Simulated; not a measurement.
# AuO2Cr, B3LYP: a self-consistent calculation at fixed positions

Program: an electronic-structure code (development build), plane waves with its own PAW datasets. The cell is a known structure type with other elements put in, then strained and with its atoms displaced. It was generated, and needn't be a real material.

## Input

Lengths are in Å, energies in eV and positions fractional. Keys for the starting density, mixing and convergence are left out.

```yaml
crystal:
  lattice:
    - [3.154662, 0.011083, -0.02196]
    - [-1.567733, 2.681041, 0.046134]
    - [-0.048496, -1.713237, 5.839474]
  atoms:
    - { symbol: Au, position: [0.011399, 0.980691, 0.989934], spin: 0.0 }
    - { symbol: O, position: [0.053443, 0.215539, 0.313272], spin: 0.0 }
    - { symbol: O, position: [0.899256, 0.828691, 0.679404], spin: 0.0 }
    - { symbol: Cr, position: [0.467921, 0.970719, 0.508958], spin: 3.0 }
kpoints:
  mp_grid: { grid: [7, 7, 3], shift: [0, 0, 0] }
magnetization:
  spin_polarized: true
scf:
  occupations: { method: fermi_dirac }
hamiltonian:
  pseudopotentials: { kind: paw }
  xc: b3lyp
basis:
  ecutwfc: 420
```

## Result

- Free energy: -17685.5205 eV per cell, -4421.3801 eV per atom (its zero depends on the PAW datasets)
- Energy extrapolated to zero smearing: -17685.5205 eV per cell
- Valence electrons: 45
- k-points at the start of the run: 74
- Spin: collinear
- Total spin moment of the cell: about 3.0 μB

Electrons near each atom are the smooth valence density's integral over a sphere (radii in Å: Au 1.40, O 0.95, Cr 1.40). The spheres may overlap, only waves up to 11 Å⁻¹ are summed, and the values aren't ionic charges. The spin moments are the program's own, from other spheres that don't overlap.

| Atom | Electrons | Spin moment, μB |
|---|---|---|
| Au 1 | 18.44 | 0.00 |
| O 2 | 5.77 | -0.02 |
| O 3 | 5.90 | 0.00 |
| Cr 4 | 13.46 | 2.50 |

Long-wave Fourier components of the smooth valence density, as its integral over the cell times exp(-iG·r), in electrons:

| h k l | d, Å | Re | Im |
|---|---|---|---|
| 0 0 1 | 5.861 | -0.21 | 1.60 |
| 0 0 2 | 2.930 | 14.8 | 0.21 |
| 1 0 0 | 2.697 | 9.30 | -1.38 |
| 1 -1 0 | 2.690 | 7.59 | -0.41 |
| 0 1 -1 | 2.645 | 7.77 | -2.39 |
| 1 0 -1 | 2.605 | 18.6 | 0.83 |
| 0 1 0 | 2.588 | 20.9 | 2.37 |
| 1 -1 1 | 2.572 | 20.5 | -0.85 |
| 1 -1 -1 | 2.334 | 9.84 | -3.48 |
| 1 0 1 | 2.320 | 10.8 | 0.08 |
| 0 1 -2 | 2.265 | 9.24 | 3.38 |
| 0 1 1 | 2.162 | -5.92 | 1.36 |
| 1 0 -2 | 2.155 | -5.18 | -4.44 |
| 1 -1 2 | 2.121 | -5.39 | -1.99 |

This state isn't known to be the ground state. A hybrid can settle in a wrong state on a partly filled d or f shell, so these values are doubtful.
